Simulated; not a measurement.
# Nd2Cu2Si2, r2SCAN: a self-consistent calculation at fixed positions

Program: an electronic-structure code (development build), plane waves with its own PAW datasets. The cell is disordered. It was generated, and needn't be a real material.

## Input

Lengths are in Å, energies in eV and positions fractional. Keys for the starting density, mixing and convergence are left out.

```yaml
crystal:
  lattice:
    - [4.188119, -0.745228, -0.466836]
    - [-0.640186, 6.778553, -0.619284]
    - [-0.258695, 1.074847, 4.602849]
  atoms:
    - { symbol: Nd, position: [0.831547, 0.112865, 0.312606] }
    - { symbol: Nd, position: [0.21413, 0.427552, 0.824586] }
    - { symbol: Cu, position: [0.280672, 0.840011, 0.534319] }
    - { symbol: Cu, position: [0.800978, 0.575668, 0.263917] }
    - { symbol: Si, position: [0.779978, 0.720969, 0.720128] }
    - { symbol: Si, position: [0.16087, 0.999926, 0.91606] }
kpoints:
  mp_grid: { grid: [5, 3, 4], shift: [0.0, 0.0, 0.0] }
magnetization:
  spin_polarized: false
scf:
  occupations: { method: fermi_dirac }
  lower_state_search: standard
hamiltonian:
  pseudopotentials: { kind: paw }
  xc: r2scan
basis:
  ecutwfc: 500
```

## Result

- Free energy: -29225.9480 eV per cell, -4870.9913 eV per atom (its zero depends on the PAW datasets)
- Energy extrapolated to zero smearing: -29225.6067 eV per cell
- Valence electrons: 74
- k-points at the start of the run: 31
- Spin: not polarised

Electrons near each atom are the smooth valence density's integral over a sphere (radii in Å: Nd 1.40, Cu 1.40, Si 1.40). The spheres may overlap, only waves up to 11 Å⁻¹ are summed, and the values aren't ionic charges.

| Atom | Electrons |
|---|---|
| Nd 1 | 11.61 |
| Nd 2 | 11.61 |
| Cu 3 | 18.76 |
| Cu 4 | 18.45 |
| Si 5 | 3.60 |
| Si 6 | 3.43 |

Long-wave Fourier components of the smooth valence density, as its integral over the cell times exp(-iG·r), in electrons:

| h k l | d, Å | Re | Im |
|---|---|---|---|
| 0 1 0 | 6.581 | -5.36 | 13.7 |
| 0 0 1 | 4.617 | -15.6 | -9.89 |
| 1 0 0 | 4.078 | 9.80 | -1.17 |
| 0 1 1 | 3.964 | -10.7 | -10.2 |
| 1 -1 0 | 3.897 | -9.35 | -7.37 |
| 0 1 -1 | 3.619 | -12.1 | -17.8 |
| 1 -1 -1 | 3.365 | 28.0 | 7.05 |
| 1 0 -1 | 3.353 | -26.9 | 12.9 |
| 0 2 0 | 3.291 | 8.19 | -0.72 |
| 1 1 0 | 3.153 | 1.76 | -14.1 |
| 1 -2 0 | 2.914 | -28.8 | 17.7 |
| 1 0 1 | 2.827 | 28.1 | 0.77 |
| 0 2 1 | 2.811 | -16.1 | -14.5 |
| 1 -2 -1 | 2.733 | -5.53 | -19.2 |

This state isn't known to be the ground state.
